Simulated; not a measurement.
# SnHgK2Se3, r2SCAN: a self-consistent calculation at fixed positions

Program: an electronic-structure code (development build), plane waves with its own PAW datasets. The cell is a crystal's, with a point defect. It was generated, and needn't be a real material.

## Input

Lengths are in Å, energies in eV and positions fractional. Keys for the starting density, mixing and convergence are left out.

```yaml
crystal:
  lattice:
    - [-4.010457, 4.030351, 3.427299]
    - [4.00158, -4.025834, 3.41175]
    - [3.970023, 3.985401, -3.422055]
  atoms:
    - { symbol: Sn, position: [0.525366, 0.503675, 0.059978] }
    - { symbol: Hg, position: [0.982741, 0.956435, 0.977463] }
    - { symbol: K, position: [0.48392, 0.990599, 0.506625] }
    - { symbol: K, position: [0.036441, 0.481064, 0.488666] }
    - { symbol: Se, position: [0.546297, 0.598538, 0.663116] }
    - { symbol: Se, position: [0.434132, 0.091432, 0.032992] }
    - { symbol: Se, position: [0.100238, 0.443142, 0.023848] }
kpoints:
  mp_grid: { grid: [4, 4, 3], shift: [0.0, 0.5, 0.5] }
magnetization:
  spin_polarized: false
scf:
  occupations: { method: fermi_dirac }
  lower_state_search: "off"
hamiltonian:
  pseudopotentials: { kind: paw }
  xc: r2scan
basis:
  ecutwfc: 500
```

## Result

- Free energy: -39390.2853 eV per cell, -5627.1836 eV per atom (its zero depends on the PAW datasets)
- Energy extrapolated to zero smearing: -39390.2838 eV per cell
- Valence electrons: 100
- k-points at the start of the run: 24
- Spin: not polarised

Electrons near each atom are the smooth valence density's integral over a sphere (radii in Å: Sn 1.40, Hg 1.40, K 1.40, Se 1.40). The spheres may overlap, only waves up to 11 Å⁻¹ are summed, and the values aren't ionic charges.

| Atom | Electrons |
|---|---|
| Sn 1 | 12.24 |
| Hg 2 | 18.62 |
| K 3 | 7.83 |
| K 4 | 7.87 |
| Se 5 | 15.11 |
| Se 6 | 15.15 |
| Se 7 | 15.06 |

Long-wave Fourier components of the smooth valence density, as its integral over the cell times exp(-iG·r), in electrons:

| h k l | d, Å | Re | Im |
|---|---|---|---|
| 1 -1 0 | 5.681 | 12.2 | 2.42 |
| 0 0 1 | 5.624 | 34.0 | 5.04 |
| 1 0 0 | 5.206 | -9.52 | -8.46 |
| 0 1 -1 | 5.199 | 19.8 | -8.36 |
| 1 0 -1 | 5.197 | 17.5 | -5.12 |
| 0 1 0 | 5.184 | -7.95 | 0.17 |
| 1 -1 1 | 4.008 | 11.6 | 3.79 |
| 1 -1 -1 | 3.986 | 19.8 | -18.8 |
| 1 1 -1 | 3.420 | -2.26 | 4.52 |
| 2 -1 0 | 3.185 | -3.05 | 27.7 |
| 1 -2 1 | 3.179 | 14.9 | -21.4 |
| 2 -1 -1 | 3.178 | 7.06 | 25.1 |
| 1 -2 0 | 3.170 | -1.25 | -38.5 |
| 0 1 -2 | 3.162 | 7.32 | -24.9 |

This state isn't known to be the ground state.
